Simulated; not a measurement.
# Ca2Cu4O6, a composed functional: a self-consistent calculation at fixed positions

Program: an electronic-structure code (development build), plane waves with its own PAW datasets. The cell matches entry 2002243 of the Crystallography Open Database, at 0.985 times its volume per atom.

## Input

Lengths are in Å, energies in eV and positions fractional. Keys for the starting density, mixing and convergence are left out.

```yaml
crystal:
  lattice:
    - [9.798727, 0.0, 0.0]
    - [0.0, 4.088606, 0.0]
    - [0.0, 0.0, 3.451937]
  atoms:
    - { symbol: Ca, position: [0.25, 0.25, 0.3433] }
    - { symbol: Ca, position: [0.75, 0.75, 0.6567] }
    - { symbol: Cu, position: [0.084, 0.75, 0.8466] }
    - { symbol: Cu, position: [0.416, 0.75, 0.8466] }
    - { symbol: Cu, position: [0.584, 0.25, 0.1534] }
    - { symbol: Cu, position: [0.916, 0.25, 0.1534] }
    - { symbol: O, position: [0.079, 0.25, 0.871] }
    - { symbol: O, position: [0.421, 0.25, 0.871] }
    - { symbol: O, position: [0.579, 0.75, 0.129] }
    - { symbol: O, position: [0.921, 0.75, 0.129] }
    - { symbol: O, position: [0.25, 0.75, 0.585] }
    - { symbol: O, position: [0.75, 0.25, 0.415] }
kpoints:
  mp_grid: { grid: [2, 5, 5], shift: [0.5, 0.5, 0.5] }
magnetization:
  spin_polarized: false
scf:
  occupations: { method: fermi_dirac }
  lower_state_search: "off"
hamiltonian:
  pseudopotentials: { kind: paw }
  xc: { exchange: b88, correlation: lda }
basis:
  ecutwfc: 420
```

## Result

- Free energy: -33809.5232 eV per cell, -2817.4603 eV per atom (its zero depends on the PAW datasets)
- Energy extrapolated to zero smearing: -33809.4604 eV per cell
- Valence electrons: 132
- k-points at the start of the run: 9
- Spin: not polarised

Electrons near each atom are the smooth valence density's integral over a sphere (radii in Å: Ca 1.40, Cu 1.40, O 0.95). The spheres may overlap, only waves up to 11 Å⁻¹ are summed, and the values aren't ionic charges.

| Atom | Electrons |
|---|---|
| Ca 1 | 8.83 |
| Ca 2 | 8.83 |
| Cu 3 | 19.13 |
| Cu 4 | 19.13 |
| Cu 5 | 19.13 |
| Cu 6 | 19.13 |
| O 7 | 5.71 |
| O 8 | 5.71 |
| O 9 | 5.71 |
| O 10 | 5.71 |
| O 11 | 5.77 |
| O 12 | 5.77 |

Long-wave Fourier components of the smooth valence density, as its integral over the cell times exp(-iG·r), in electrons:

| h k l | d, Å | Re | Im |
|---|---|---|---|
| 2 0 0 | 4.899 | 18.8 | 0.00 |
| 1 1 0 | 3.773 | 18.9 | 0.00 |
| 1 -1 0 | 3.773 | -18.9 | 0.00 |
| 0 0 1 | 3.452 | 32.9 | 0.00 |
| 1 0 1 | 3.256 | 26.1 | 0.00 |
| 1 0 -1 | 3.256 | -26.1 | 0.00 |
| 2 0 1 | 2.822 | 35.8 | 0.00 |
| 2 0 -1 | 2.822 | 35.8 | 0.00 |
| 0 1 1 | 2.638 | -45.4 | 0.00 |
| 0 1 -1 | 2.638 | 45.4 | 0.00 |
| 3 1 0 | 2.552 | 39.3 | 0.00 |
| 3 -1 0 | 2.552 | -39.3 | 0.00 |
| 1 1 1 | 2.547 | 8.61 | 0.00 |
| 1 1 -1 | 2.547 | 8.61 | 0.00 |

This state isn't known to be the ground state.
